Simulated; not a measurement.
# Ge4Pr3Sm, a composed functional +U: a self-consistent calculation at fixed positions

Program: an electronic-structure code (development build), plane waves with its own PAW datasets. The cell is a crystal's, with a point defect. It was generated, and needn't be a real material.

## Input

Lengths are in Å, energies in eV and positions fractional. Keys for the starting density, mixing and convergence are left out.

```yaml
crystal:
  lattice:
    - [4.637065, -0.070915, -0.103026]
    - [2.500072, -5.892488, -4.408379]
    - [-2.312903, 5.640137, -3.960793]
  atoms:
    - { symbol: Ge, position: [0.120358, 0.292297, 0.447151] }
    - { symbol: Ge, position: [0.07855, 0.805224, 0.932982] }
    - { symbol: Ge, position: [0.909014, 0.205592, 0.053727] }
    - { symbol: Ge, position: [0.882165, 0.695333, 0.544734] }
    - { symbol: Pr, position: [0.343654, 0.530174, 0.227678] }
    - { symbol: Pr, position: [0.351136, 0.016526, 0.727645] }
    - { symbol: Sm, position: [0.608245, 0.974187, 0.264388] }
    - { symbol: Pr, position: [0.632315, 0.477968, 0.75598] }
kpoints:
  mp_grid: { grid: [4, 3, 3], shift: [0.0, 0.5, 0.5] }
magnetization:
  spin_polarized: false
scf:
  occupations: { method: fermi_dirac }
hamiltonian:
  pseudopotentials: { kind: paw }
  xc: { exchange: { b88: 0.52, pbe: 0.48 }, correlation: lda }
  hubbard:
    projectors: all-electron-ortho-atomic
    sites:
      - { species: Pr, l: f, u_eff: 5.17 }
      - { species: Sm, l: f, u_eff: 4.46 }
basis:
  ecutwfc: 420
```

## Result

- Free energy: -46714.3635 eV per cell, -5839.2954 eV per atom (its zero depends on the PAW datasets)
- Energy extrapolated to zero smearing: -46714.2364 eV per cell
- Valence electrons: 111
- k-points at the start of the run: 19
- Spin: not polarised

Electrons near each atom are the smooth valence density's integral over a sphere (radii in Å: Ge 1.40, Pr 1.40, Sm 1.40). The spheres may overlap, only waves up to 11 Å⁻¹ are summed, and the values aren't ionic charges.

| Atom | Electrons |
|---|---|
| Ge 1 | 12.99 |
| Ge 2 | 12.98 |
| Ge 3 | 12.96 |
| Ge 4 | 13.01 |
| Pr 5 | 10.37 |
| Pr 6 | 10.39 |
| Sm 7 | 13.82 |
| Pr 8 | 10.37 |

Eigenvalues of the Hubbard occupation matrices (for one spin):

- Pr 5 4f: 0.00 0.00 0.00 0.01 0.01 0.01 1.00
- Pr 6 4f: 0.00 0.00 0.00 0.01 0.01 0.01 1.00
- Sm 7 4f: 0.00 0.00 0.00 0.00 0.96 0.97 0.97
- Pr 8 4f: 0.00 0.00 0.01 0.01 0.01 0.01 0.99

Long-wave Fourier components of the smooth valence density, as its integral over the cell times exp(-iG·r), in electrons:

| h k l | d, Å | Re | Im |
|---|---|---|---|
| 0 1 0 | 6.944 | 3.39 | 1.09 |
| 0 0 1 | 6.564 | -1.48 | -2.72 |
| 0 1 -1 | 5.721 | 19.6 | 2.44 |
| 1 1 -1 | 4.337 | 24.1 | -4.79 |
| 1 0 0 | 4.252 | 12.7 | 0.48 |
| 0 1 1 | 4.176 | 0.20 | -3.22 |
| 1 1 0 | 4.127 | -6.15 | -0.29 |
| 1 0 -1 | 3.979 | 2.32 | -3.12 |
| 0 2 -1 | 3.550 | 0.72 | 4.23 |
| 0 2 0 | 3.472 | -5.75 | 0.96 |
| 1 2 -1 | 3.438 | -2.66 | -4.24 |
| 0 1 -2 | 3.394 | -1.47 | -4.38 |
| 0 0 2 | 3.282 | 4.10 | 0.84 |
| 1 -1 0 | 3.272 | 0.80 | 1.56 |

A later search on this cell and these settings reached a lower state, so the state above isn't the ground state.
